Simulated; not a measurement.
# Hg4La2, PBE0: a self-consistent calculation at fixed positions

Program: an electronic-structure code (development build), plane waves with its own PAW datasets. The cell is a known structure type with other elements put in, at an estimated volume. It was generated, and needn't be a real material.

## Input

Lengths are in Å, energies in eV and positions fractional. Keys for the starting density, mixing and convergence are left out.

```yaml
crystal:
  lattice:
    - [-2.559412, 3.947335, 4.481026]
    - [5.118824, 0.0, 0.0]
    - [2.559412, 3.947335, -4.481026]
  atoms:
    - { symbol: Hg, position: [0.23, 0.17, 0.89] }
    - { symbol: Hg, position: [0.61, 0.17, 0.27] }
    - { symbol: Hg, position: [0.77, 0.83, 0.11] }
    - { symbol: Hg, position: [0.39, 0.83, 0.73] }
    - { symbol: La, position: [0.89, 0.64, 0.61] }
    - { symbol: La, position: [0.11, 0.36, 0.39] }
kpoints:
  mp_grid: { grid: [2, 3, 2], shift: [0, 0, 0] }
magnetization:
  spin_polarized: false
scf:
  occupations: { method: fermi_dirac }
hamiltonian:
  pseudopotentials: { kind: paw }
  xc: pbe0
basis:
  ecutwfc: 420
```

## Result

The hybrid ran on the mesh above. Its free energy and density were then corrected to a 3×4×3 mesh, by adding the change that a PBE run showed between the two meshes.

- Free energy: -67762.6390 eV per cell, -11293.7732 eV per atom (its zero depends on the PAW datasets)
- Valence electrons: 102
- k-points at the start of the run: 6
- Spin: not polarised

Electrons near each atom are the smooth valence density's integral over a sphere (radii in Å: Hg 1.40, La 1.40). The spheres may overlap, only waves up to 11 Å⁻¹ are summed, and the values aren't ionic charges.

| Atom | Electrons |
|---|---|
| Hg 1 | 18.61 |
| Hg 2 | 18.61 |
| Hg 3 | 18.61 |
| Hg 4 | 18.61 |
| La 5 | 8.21 |
| La 6 | 8.21 |

Long-wave Fourier components of the smooth valence density, as its integral over the cell times exp(-iG·r), in electrons:

| h k l | d, Å | Re | Im |
|---|---|---|---|
| 0 0 1 | 5.924 | 10.1 | 0.00 |
| 1 0 0 | 5.924 | -10.1 | 0.00 |
| 1 0 -1 | 4.481 | -37.0 | 0.00 |
| 0 1 0 | 4.445 | 22.6 | 0.00 |
| 1 -1 -1 | 4.445 | 22.6 | 0.00 |
| 1 0 1 | 3.947 | 32.4 | 0.00 |
| 0 1 -1 | 3.101 | 23.9 | 0.00 |
| 1 1 0 | 3.101 | -23.9 | 0.00 |
| 1 -1 -2 | 3.101 | 23.9 | 0.00 |
| 2 -1 -1 | 3.101 | -23.9 | 0.00 |
| 0 0 2 | 2.962 | -18.0 | 0.00 |
| 2 0 0 | 2.962 | -18.0 | 0.00 |
| 0 1 2 | 2.951 | 22.2 | 0.00 |
| 1 1 1 | 2.951 | 22.1 | 0.00 |

This state isn't known to be the ground state.
